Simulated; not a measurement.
# Ag2P2Pd2, r2SCAN: a self-consistent calculation at fixed positions

Program: an electronic-structure code (development build), plane waves with its own PAW datasets. The cell is a known structure type with other elements put in, at an estimated volume. It was generated, and needn't be a real material.

## Input

Lengths are in Å, energies in eV and positions fractional. Keys for the starting density, mixing and convergence are left out.

```yaml
crystal:
  lattice:
    - [1.970684, 3.413323, 0.0]
    - [-1.970684, 3.413323, 0.0]
    - [0.0, 0.0, 7.225391]
  atoms:
    - { symbol: Ag, position: [0.3333, 0.3334, 0.75] }
    - { symbol: Ag, position: [0.6666, 0.6667, 0.25] }
    - { symbol: P, position: [0.3333, 0.3334, 0.25] }
    - { symbol: P, position: [0.6666, 0.6667, 0.75] }
    - { symbol: Pd, position: [0.0, 0.0, 0.0] }
    - { symbol: Pd, position: [0.0, 0.0, 0.5] }
kpoints:
  mp_grid: { grid: [5, 5, 3], shift: [0.0, 0.0, 0.0] }
magnetization:
  spin_polarized: false
scf:
  occupations: { method: fermi_dirac, width: 0.02 }
  lower_state_search: "off"
hamiltonian:
  pseudopotentials: { kind: paw }
  xc: r2scan
basis:
  ecutwfc: 500
```

## Result

- Free energy: -30695.5507 eV per cell, -5115.9251 eV per atom (its zero depends on the PAW datasets)
- Energy extrapolated to zero smearing: -30695.5484 eV per cell
- Valence electrons: 84
- k-points at the start of the run: 18
- Spin: not polarised

Electrons near each atom are the smooth valence density's integral over a sphere (radii in Å: Ag 1.40, P 1.39, Pd 1.40). The spheres may overlap, only waves up to 11 Å⁻¹ are summed, and the values aren't ionic charges.

| Atom | Electrons |
|---|---|
| Ag 1 | 18.58 |
| Ag 2 | 18.58 |
| P 3 | 4.87 |
| P 4 | 4.87 |
| Pd 5 | 17.15 |
| Pd 6 | 17.15 |

Long-wave Fourier components of the smooth valence density, as its integral over the cell times exp(-iG·r), in electrons:

| h k l | d, Å | Re | Im |
|---|---|---|---|
| 0 0 2 | 3.613 | -6.59 | 0.00 |
| 0 1 0 | 3.413 | 9.64 | 0.01 |
| 1 0 0 | 3.413 | 9.64 | -0.01 |
| 1 1 0 | 3.413 | 9.65 | 0.00 |
| 0 1 1 | 3.086 | 19.0 | -0.01 |
| 0 1 -1 | 3.086 | -19.0 | 0.01 |
| 1 0 1 | 3.086 | 19.0 | 0.01 |
| 1 0 -1 | 3.086 | -19.0 | -0.01 |
| 1 1 1 | 3.086 | -19.1 | 0.00 |
| 1 1 -1 | 3.086 | 19.1 | 0.00 |
| 0 1 2 | 2.481 | 31.3 | 0.00 |
| 0 1 -2 | 2.481 | 31.3 | 0.00 |
| 1 0 2 | 2.481 | 31.3 | 0.00 |
| 1 0 -2 | 2.481 | 31.3 | 0.00 |

This state isn't known to be the ground state.
